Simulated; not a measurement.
# Ho2Cl2O2, PBE: a self-consistent calculation at fixed positions

Program: an electronic-structure code (development build), plane waves with its own PAW datasets. The cell is a crystal's, with a point defect. It was generated, and needn't be a real material. It carries a charge of +1 e.

## Input

Lengths are in Å, energies in eV and positions fractional. Keys for the starting density, mixing and convergence are left out.

```yaml
crystal:
  lattice:
    - [3.900252, 5.1e-05, 0.03021]
    - [5.1e-05, 3.912594, 0.005252]
    - [0.051233, 0.008907, 6.663264]
  atoms:
    - { symbol: Ho, position: [0.019331, 0.505199, 0.1705] }
    - { symbol: Cl, position: [0.52202, 0.00495, 0.81057] }
    - { symbol: O, position: [0.005703, 0.996453, 0.992191] }
    - { symbol: O, position: [0.51194, 0.493153, 0.989787] }
    - { symbol: Cl, position: [0.988948, 0.472593, 0.623077] }
    - { symbol: Ho, position: [0.510799, 0.985242, 0.375294] }
kpoints:
  mp_grid: { grid: [5, 5, 3], shift: [0.0, 0.0, 0.5] }
magnetization:
  spin_polarized: false
scf:
  occupations: { method: fermi_dirac, width: 0.1446 }
  lower_state_search: "off"
hamiltonian:
  pseudopotentials: { kind: paw }
  xc: pbe
total_charge: 1
basis:
  ecutwfc: 420
```

## Result

- Free energy: -25938.9381 eV per cell, -4323.1563 eV per atom (its zero depends on the PAW datasets)
- Energy extrapolated to zero smearing: -25937.9164 eV per cell
- Valence electrons: 67
- k-points at the start of the run: 38
- Spin: not polarised

Electrons near each atom are the smooth valence density's integral over a sphere (radii in Å: Ho 1.40, Cl 1.28, O 0.95). The spheres may overlap, only waves up to 11 Å⁻¹ are summed, and the values aren't ionic charges.

| Atom | Electrons |
|---|---|
| Ho 1 | 19.11 |
| Cl 2 | 5.92 |
| O 3 | 5.42 |
| O 4 | 5.41 |
| Cl 5 | 6.03 |
| Ho 6 | 18.83 |

Long-wave Fourier components of the smooth valence density, as the integral over the cell of the density times exp(-iG·r), in electrons:

| h k l | d, Å | Re | Im |
|---|---|---|---|
| 0 0 1 | 6.663 | 5.02 | -19.1 |
| 0 1 0 | 3.913 | -0.16 | 0.95 |
| 1 0 0 | 3.900 | 0.14 | 0.29 |
| 1 0 1 | 3.389 | 11.4 | -4.79 |
| 0 1 1 | 3.378 | -11.0 | 3.07 |
| 0 1 -1 | 3.370 | -14.9 | -3.78 |
| 1 0 -1 | 3.343 | 14.4 | 2.00 |
| 0 0 2 | 3.331 | -1.19 | 1.89 |
| 1 -1 0 | 2.762 | -23.1 | 3.09 |
| 1 1 0 | 2.762 | -23.0 | 1.22 |
| 1 1 1 | 2.563 | 13.1 | 16.8 |
| 1 -1 1 | 2.560 | 13.4 | 13.5 |
| 1 0 2 | 2.553 | -6.57 | -25.8 |
| 1 -1 -1 | 2.543 | 9.52 | -16.7 |

This state isn't known to be the ground state. Spin polarisation was switched off, and a magnetic state may lie much lower.
